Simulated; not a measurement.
# Pd3Si8P2, a composed functional: a self-consistent calculation at fixed positions

Program: an electronic-structure code (development build), plane waves with its own PAW datasets. The cell is a known structure type with other elements put in, at an estimated volume. It was generated, and needn't be a real material.

## Input

Lengths are in Å, energies in eV and positions fractional. Keys for the starting density, mixing and convergence are left out.

```yaml
crystal:
  lattice:
    - [6.438737, 0.0, 0.0]
    - [-3.219368, 5.57611, 0.0]
    - [0.0, 0.0, 6.818317]
  atoms:
    - { symbol: Pd, position: [0.5, 0.0, 0.0] }
    - { symbol: Pd, position: [0.0, 0.5, 0.0] }
    - { symbol: Pd, position: [0.5, 0.5, 0.0] }
    - { symbol: Si, position: [0.174, 0.826, 0.177] }
    - { symbol: Si, position: [0.174, 0.348, 0.177] }
    - { symbol: Si, position: [0.652, 0.826, 0.177] }
    - { symbol: Si, position: [0.826, 0.174, 0.823] }
    - { symbol: Si, position: [0.348, 0.174, 0.823] }
    - { symbol: Si, position: [0.826, 0.652, 0.823] }
    - { symbol: P, position: [0.3333, 0.6667, 0.3] }
    - { symbol: P, position: [0.6667, 0.3333, 0.7] }
    - { symbol: Si, position: [0.3333, 0.6667, 0.58] }
    - { symbol: Si, position: [0.6667, 0.3333, 0.42] }
kpoints:
  mp_grid: { grid: [3, 3, 3], shift: [0.0, 0.0, 0.0] }
magnetization:
  spin_polarized: false
scf:
  occupations: { method: methfessel_paxton, width: 0.0316 }
  lower_state_search: "off"
hamiltonian:
  pseudopotentials: { kind: paw }
  xc: { exchange: r2scan, correlation: pbe }
basis:
  ecutwfc: 500
```

## Result

- Free energy: -27563.7222 eV per cell, -2120.2863 eV per atom (its zero depends on the PAW datasets)
- Energy extrapolated to zero smearing: -27563.7217 eV per cell
- Valence electrons: 96
- k-points at the start of the run: 10
- Spin: not polarised

Electrons near each atom are the smooth valence density's integral over a sphere (radii in Å: Pd 1.40, Si 1.40, P 1.39). The spheres may overlap, only waves up to 11 Å⁻¹ are summed, and the values aren't ionic charges.

| Atom | Electrons |
|---|---|
| Pd 1 | 18.10 |
| Pd 2 | 18.10 |
| Pd 3 | 18.10 |
| Si 4 | 4.16 |
| Si 5 | 4.16 |
| Si 6 | 4.16 |
| Si 7 | 4.16 |
| Si 8 | 4.16 |
| Si 9 | 4.16 |
| P 10 | 6.20 |
| P 11 | 6.20 |
| Si 12 | 3.36 |
| Si 13 | 3.36 |

Long-wave Fourier components of the smooth valence density, as its integral over the cell times exp(-iG·r), in electrons:

| h k l | d, Å | Re | Im |
|---|---|---|---|
| 0 0 1 | 6.818 | 49.5 | 0.00 |
| 0 1 0 | 5.576 | -20.3 | 0.00 |
| 1 0 0 | 5.576 | -20.3 | 0.00 |
| 1 -1 0 | 5.576 | -20.3 | 0.00 |
| 0 1 1 | 4.316 | -4.09 | 0.00 |
| 0 1 -1 | 4.316 | -18.0 | 0.00 |
| 1 0 1 | 4.316 | -18.0 | 0.00 |
| 1 0 -1 | 4.316 | -4.09 | 0.00 |
| 1 -1 1 | 4.316 | -4.09 | 0.00 |
| 1 -1 -1 | 4.316 | -18.0 | 0.00 |
| 0 0 2 | 3.409 | 30.8 | 0.00 |
| 1 1 0 | 3.219 | -7.97 | 0.00 |
| 1 -2 0 | 3.219 | -7.97 | 0.00 |
| 2 -1 0 | 3.219 | -7.97 | 0.00 |

This state isn't known to be the ground state.
